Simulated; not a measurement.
# AsBO5ClNa3, r2SCAN: a self-consistent calculation at fixed positions

Program: an electronic-structure code (development build), plane waves with its own PAW datasets. The cell is a stack of two films. It was generated, and needn't be a real material.

## Input

Lengths are in Å, energies in eV and positions fractional. Keys for the starting density, mixing and convergence are left out.

```yaml
crystal:
  lattice:
    - [4.642949, -0.103341, 0.077037]
    - [0.103341, -4.528605, -0.063737]
    - [0.142831, 0.118171, 7.993601]
  atoms:
    - { symbol: As, position: [0.954642, 0.048967, 0.162645] }
    - { symbol: B, position: [0.466501, 0.055106, 0.358724] }
    - { symbol: O, position: [0.126195, 0.314338, 0.042938] }
    - { symbol: O, position: [0.21838, 0.892315, 0.267056] }
    - { symbol: O, position: [0.806669, 0.798002, 0.0387] }
    - { symbol: O, position: [0.711587, 0.214745, 0.272475] }
    - { symbol: O, position: [0.825411, 0.65953, 0.816699] }
    - { symbol: Cl, position: [0.331994, 0.162834, 0.549041] }
    - { symbol: Na, position: [0.33787, 0.652432, 0.817725] }
    - { symbol: Na, position: [0.815382, 0.65637, 0.550447] }
    - { symbol: Na, position: [0.836907, 0.156221, 0.824296] }
kpoints:
  mp_grid: { grid: [4, 4, 3], shift: [0.5, 0.0, 0.5] }
magnetization:
  spin_polarized: false
scf:
  occupations: { method: fermi_dirac }
  lower_state_search: "off"
hamiltonian:
  pseudopotentials: { kind: paw }
  xc: r2scan
basis:
  ecutwfc: 500
```

## Result

- Free energy: -13409.9534 eV per cell, -1219.0867 eV per atom (its zero depends on the PAW datasets)
- Energy extrapolated to zero smearing: -13409.8977 eV per cell
- Valence electrons: 82
- k-points at the start of the run: 24
- Spin: not polarised

Electrons near each atom are the smooth valence density's integral over a sphere (radii in Å: As 1.40, B 1.15, O 0.95, Cl 1.28, Na 1.40). The spheres may overlap, only waves up to 11 Å⁻¹ are summed, and the values aren't ionic charges.

| Atom | Electrons |
|---|---|
| As 1 | 17.39 |
| B 2 | 3.65 |
| O 3 | 5.68 |
| O 4 | 5.90 |
| O 5 | 5.73 |
| O 6 | 6.04 |
| O 7 | 5.55 |
| Cl 8 | 6.48 |
| Na 9 | 8.32 |
| Na 10 | 8.37 |
| Na 11 | 8.48 |

Long-wave Fourier components of the smooth valence density, as its integral over the cell times exp(-iG·r), in electrons:

| h k l | d, Å | Re | Im |
|---|---|---|---|
| 0 0 1 | 7.987 | 11.4 | -3.19 |
| 1 0 0 | 4.637 | 18.2 | 11.6 |
| 0 1 0 | 4.524 | 13.2 | 0.61 |
| 1 0 1 | 4.074 | 10.1 | -4.36 |
| 0 0 2 | 3.994 | -9.40 | -2.88 |
| 0 1 -1 | 3.988 | 14.0 | 17.2 |
| 1 0 -1 | 3.950 | 15.2 | 9.20 |
| 0 1 1 | 3.886 | -5.88 | -20.0 |
| 1 1 0 | 3.315 | 6.88 | -0.97 |
| 1 -1 0 | 3.166 | 9.25 | 4.34 |
| 1 0 2 | 3.081 | 0.95 | -11.3 |
| 1 1 1 | 3.065 | 10.4 | -6.06 |
| 1 1 -1 | 3.058 | 11.5 | 10.5 |
| 0 1 -2 | 3.039 | -5.86 | 8.42 |

This state isn't known to be the ground state.
